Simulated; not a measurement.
# Na, a composed functional: a self-consistent calculation at fixed positions

Program: an electronic-structure code (development build), plane waves with its own PAW datasets. The system is an isolated atom, molecule or cluster in a periodic box.

## Input

Lengths are in Å, energies in eV and positions fractional. Keys for the starting density, mixing and convergence are left out.

```yaml
crystal:
  lattice:
    - [11.782634, 0.0, 0.0]
    - [0.0, 11.849916, 0.0]
    - [0.0, 0.0, 10.696285]
  atoms:
    - { symbol: Na, position: [0.460144, 0.734702, 0.575112] }
kpoints:
  mp_grid: { grid: [1, 1, 1], shift: [0.0, 0.0, 0.0] }
magnetization:
  spin_polarized: false
scf:
  occupations: { method: fermi_dirac }
  lower_state_search: "off"
hamiltonian:
  pseudopotentials: { kind: paw }
  xc: { exchange: { pbe: 0.33, slater: 0.67 }, correlation: pbe }
basis:
  ecutwfc: 420
```

## Result

- Free energy: -1463.9305 eV per cell, -1463.9305 eV per atom (its zero depends on the PAW datasets)
- Energy extrapolated to zero smearing: -1463.8612 eV per cell
- Valence electrons: 9
- k-points at the start of the run: 1
- Spin: not polarised

Electrons near each atom are the smooth valence density's integral over a sphere (radii in Å: Na 1.40). The spheres may overlap, only waves up to 11 Å⁻¹ are summed, and the values aren't ionic charges.

| Atom | Electrons |
|---|---|
| Na 1 | 8.15 |

Long-wave Fourier components of the smooth valence density, as its integral over the cell times exp(-iG·r), in electrons:

| h k l | d, Å | Re | Im |
|---|---|---|---|
| 0 1 0 | 11.850 | -0.83 | 8.63 |
| 1 0 0 | 11.783 | -8.39 | -2.15 |
| 0 0 1 | 10.696 | -7.66 | 3.91 |
| 1 1 0 | 8.355 | 2.85 | -7.89 |
| 1 -1 0 | 8.355 | -1.29 | 8.29 |
| 0 1 1 | 7.940 | -3.06 | -7.75 |
| 0 1 -1 | 7.940 | 4.48 | -7.03 |
| 1 0 1 | 7.920 | 8.13 | -1.83 |
| 1 0 -1 | 7.920 | 6.25 | 5.51 |
| 1 1 1 | 6.585 | 1.01 | 8.05 |
| 1 1 -1 | 6.585 | -5.92 | 5.55 |
| 1 -1 1 | 6.585 | -2.53 | -7.71 |
| 1 -1 -1 | 6.585 | 4.75 | -6.57 |
| 0 2 0 | 5.925 | -7.82 | -1.52 |

This state isn't known to be the ground state.
